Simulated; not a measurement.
# C2SiOH5I, r2SCAN0: a self-consistent calculation at fixed positions

Program: an electronic-structure code (development build), plane waves with its own PAW datasets. The system is an isolated atom, molecule or cluster in a periodic box.

## Input

Lengths are in Å, energies in eV and positions fractional. Keys for the starting density, mixing and convergence are left out.

```yaml
crystal:
  lattice:
    - [13.612386, 0.0, 0.0]
    - [0.0, 12.235953, 0.0]
    - [0.0, 0.0, 14.127944]
  atoms:
    - { symbol: C, position: [0.518078222, 0.541762992, 0.388070327] }
    - { symbol: C, position: [0.578876813, 0.538240256, 0.47672319] }
    - { symbol: Si, position: [0.522444314, 0.533283215, 0.579707839] }
    - { symbol: O, position: [0.393267733, 0.541664914, 0.584137918] }
    - { symbol: H, position: [0.479416038, 0.468086455, 0.379925095] }
    - { symbol: H, position: [0.469457425, 0.614684665, 0.391719156] }
    - { symbol: H, position: [0.570046603, 0.555040651, 0.333714531] }
    - { symbol: H, position: [0.653646308, 0.531589351, 0.477524243] }
    - { symbol: H, position: [0.577939406, 0.530848361, 0.666285469] }
    - { symbol: I, position: [0.346353692, 0.385315335, 0.567749684] }
kpoints:
  mp_grid: { grid: [1, 1, 1], shift: [0, 0, 0] }
magnetization:
  spin_polarized: false
scf:
  occupations: { method: fermi_dirac }
hamiltonian:
  pseudopotentials: { kind: paw }
  xc: r2scan0
basis:
  ecutwfc: 500
```

## Result

- Free energy: -9314.7639 eV per cell, -931.4764 eV per atom (its zero depends on the PAW datasets)
- Valence electrons: 40
- k-points at the start of the run: 1
- Spin: not polarised

Electrons near each atom are the smooth valence density's integral over a sphere (radii in Å: C 1.06, Si 1.40, O 0.95, H 0.66, I 1.40). The spheres may overlap, only waves up to 11 Å⁻¹ are summed, and the values aren't ionic charges.

| Atom | Electrons |
|---|---|
| C 1 | 4.72 |
| C 2 | 4.50 |
| Si 3 | 4.59 |
| O 4 | 5.69 |
| H 5 | 0.93 |
| H 6 | 0.85 |
| H 7 | 0.93 |
| H 8 | 0.96 |
| H 9 | 0.74 |
| I 10 | 15.06 |

Long-wave Fourier components of the smooth valence density, as its integral over the cell times exp(-iG·r), in electrons:

| h k l | d, Å | Re | Im |
|---|---|---|---|
| 0 0 1 | 14.128 | -33.7 | 7.07 |
| 1 0 0 | 13.612 | -29.3 | -13.0 |
| 0 1 0 | 12.236 | -33.6 | -5.35 |
| 1 0 1 | 9.803 | 31.8 | 8.11 |
| 1 0 -1 | 9.803 | 16.9 | 15.0 |
| 0 1 1 | 9.249 | 32.7 | -0.18 |
| 0 1 -1 | 9.249 | 23.9 | 10.4 |
| 1 1 0 | 9.100 | 16.7 | 10.7 |
| 1 -1 0 | 9.100 | 33.7 | 8.09 |
| 1 1 1 | 7.650 | -21.8 | -10.2 |
| 1 1 -1 | 7.650 | -4.86 | -9.50 |
| 1 -1 1 | 7.650 | -31.7 | -1.43 |
| 1 -1 -1 | 7.650 | -25.1 | -12.2 |
| 0 0 2 | 7.064 | 18.8 | -12.2 |

This state isn't known to be the ground state.
